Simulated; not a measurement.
# Ni2P2, a composed functional: a self-consistent calculation at fixed positions

Program: an electronic-structure code (development build), plane waves with its own PAW datasets. The cell is a known structure type with other elements put in, at an estimated volume. It was generated, and needn't be a real material.

## Input

Lengths are in Å, energies in eV and positions fractional. Keys for the starting density, mixing and convergence are left out.

```yaml
crystal:
  lattice:
    - [1.753779, 3.037635, 0.0]
    - [-1.753779, 3.037635, 0.0]
    - [0.0, 0.0, 4.575851]
  atoms:
    - { symbol: Ni, position: [0.0, 0.0, 0.0], spin: 2.0 }
    - { symbol: Ni, position: [0.0, 0.0, 0.5], spin: -2.0 }
    - { symbol: P, position: [0.33333, 0.33334, 0.25], spin: 0.0 }
    - { symbol: P, position: [0.66666, 0.66667, 0.75], spin: 0.0 }
kpoints:
  mp_grid: { grid: [6, 6, 4], shift: [0, 0, 0] }
magnetization:
  spin_polarized: true
scf:
  occupations: { method: gaussian, width: 0.0335 }
hamiltonian:
  pseudopotentials: { kind: paw }
  xc:
    exchange: pbe
    correlation: pbe
    exx: [{ coeff: 0.312, omega: 0.878 }, { coeff: 0.046 }]
basis:
  ecutwfc: 420
```

## Result

- Free energy: -13188.7788 eV per cell, -3297.1947 eV per atom (its zero depends on the PAW datasets)
- Energy extrapolated to zero smearing: -13188.7788 eV per cell
- Valence electrons: 46
- k-points at the start of the run: 24
- Spin: collinear
- Total spin moment of the cell: about 0.0 μB

Electrons near each atom are the smooth valence density's integral over a sphere (radii in Å: Ni 1.38, P 1.39). The spheres may overlap, only waves up to 11 Å⁻¹ are summed, and the values aren't ionic charges. The spin moments are the program's own, from other spheres that don't overlap.

| Atom | Electrons | Spin moment, μB |
|---|---|---|
| Ni 1 | 18.47 | 0.04 |
| Ni 2 | 18.47 | -0.04 |
| P 3 | 4.80 | 0.00 |
| P 4 | 4.80 | 0.00 |

Long-wave Fourier components of the smooth valence density, as the integral over the cell of the density times exp(-iG·r), in electrons:

| h k l | d, Å | Re | Im |
|---|---|---|---|
| 1 1 0 | 3.038 | 25.7 | 0.00 |
| 0 1 0 | 3.038 | 25.7 | 0.00 |
| 1 0 0 | 3.038 | 25.7 | 0.00 |
| 1 1 1 | 2.531 | 1.86 | 0.00 |
| 1 1 -1 | 2.531 | -1.86 | 0.00 |
| 0 1 1 | 2.531 | -1.86 | 0.00 |
| 0 1 -1 | 2.531 | 1.86 | 0.00 |
| 1 0 1 | 2.531 | -1.86 | 0.00 |
| 1 0 -1 | 2.531 | 1.86 | 0.00 |
| 0 0 2 | 2.288 | 21.8 | 0.00 |
| 1 1 2 | 1.827 | 19.4 | 0.00 |
| 1 1 -2 | 1.827 | 19.4 | 0.00 |
| 0 1 2 | 1.827 | 19.4 | 0.00 |
| 0 1 -2 | 1.827 | 19.4 | 0.00 |

This state isn't known to be the ground state.
